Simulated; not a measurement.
# Co6Sc10, PBE: a self-consistent calculation at fixed positions

Program: an electronic-structure code (development build), plane waves with its own PAW datasets. The cell is a known structure type with other elements put in, at an estimated volume. It was generated, and needn't be a real material.

## Input

Lengths are in Å, energies in eV and positions fractional. Keys for the starting density, mixing and convergence are left out.

```yaml
crystal:
  lattice:
    - [0.0, 0.0, 5.241603]
    - [5.034697, -5.034697, 2.620802]
    - [5.034697, 5.034697, -2.620802]
  atoms:
    - { symbol: Co, position: [0.657, 0.5, 0.814] }
    - { symbol: Co, position: [0.157, 0.186, 0.5] }
    - { symbol: Co, position: [0.343, 0.5, 0.186] }
    - { symbol: Co, position: [0.843, 0.814, 0.5] }
    - { symbol: Co, position: [0.25, 0.0, 0.0] }
    - { symbol: Co, position: [0.75, 0.0, 0.0] }
    - { symbol: Sc, position: [0.219, 0.864, 0.302] }
    - { symbol: Sc, position: [0.083, 0.698, 0.864] }
    - { symbol: Sc, position: [0.781, 0.136, 0.698] }
    - { symbol: Sc, position: [0.917, 0.302, 0.136] }
    - { symbol: Sc, position: [0.281, 0.302, 0.864] }
    - { symbol: Sc, position: [0.417, 0.864, 0.698] }
    - { symbol: Sc, position: [0.719, 0.698, 0.136] }
    - { symbol: Sc, position: [0.583, 0.136, 0.302] }
    - { symbol: Sc, position: [0.75, 0.5, 0.5] }
    - { symbol: Sc, position: [0.25, 0.5, 0.5] }
kpoints:
  mp_grid: { grid: [4, 3, 3], shift: [0.0, 0.5, 0.5] }
magnetization:
  spin_polarized: false
scf:
  occupations: { method: fermi_dirac, width: 0.1425 }
  lower_state_search: "off"
hamiltonian:
  pseudopotentials: { kind: paw }
  xc: pbe
basis:
  ecutwfc: 420
```

## Result

- Free energy: -52118.4167 eV per cell, -3257.4010 eV per atom (its zero depends on the PAW datasets)
- Energy extrapolated to zero smearing: -52117.8769 eV per cell
- Valence electrons: 212
- k-points at the start of the run: 14
- Spin: not polarised

Electrons near each atom are the smooth valence density's integral over a sphere (radii in Å: Co 1.39, Sc 1.40). The spheres may overlap, only waves up to 11 Å⁻¹ are summed, and the values aren't ionic charges.

| Atom | Electrons |
|---|---|
| Co 1 | 16.72 |
| Co 2 | 16.72 |
| Co 3 | 16.72 |
| Co 4 | 16.72 |
| Co 5 | 16.83 |
| Co 6 | 16.83 |
| Sc 7 | 9.69 |
| Sc 8 | 9.69 |
| Sc 9 | 9.69 |
| Sc 10 | 9.69 |
| Sc 11 | 9.69 |
| Sc 12 | 9.69 |
| Sc 13 | 9.69 |
| Sc 14 | 9.69 |
| Sc 15 | 9.99 |
| Sc 16 | 9.99 |

Long-wave Fourier components of the smooth valence density, as its integral over the cell times exp(-iG·r), in electrons:

| h k l | d, Å | Re | Im |
|---|---|---|---|
| 0 0 1 | 7.120 | 6.09 | 0.00 |
| 0 1 0 | 7.120 | 6.09 | 0.00 |
| 0 1 1 | 5.035 | 9.49 | 0.00 |
| 0 1 -1 | 5.035 | 9.49 | 0.00 |
| 0 0 2 | 3.560 | 23.3 | 0.00 |
| 0 2 0 | 3.560 | 23.3 | 0.00 |
| 1 0 1 | 3.416 | -22.9 | 0.00 |
| 1 1 1 | 3.416 | 22.9 | 0.00 |
| 1 -1 0 | 3.416 | 22.9 | 0.00 |
| 1 -1 -1 | 3.416 | -22.9 | 0.00 |
| 1 0 -2 | 3.416 | 22.9 | 0.00 |
| 1 1 -2 | 3.416 | -22.9 | 0.00 |
| 1 2 0 | 3.416 | -22.9 | 0.00 |
| 1 2 -1 | 3.416 | 22.9 | 0.00 |

This state isn't known to be the ground state.
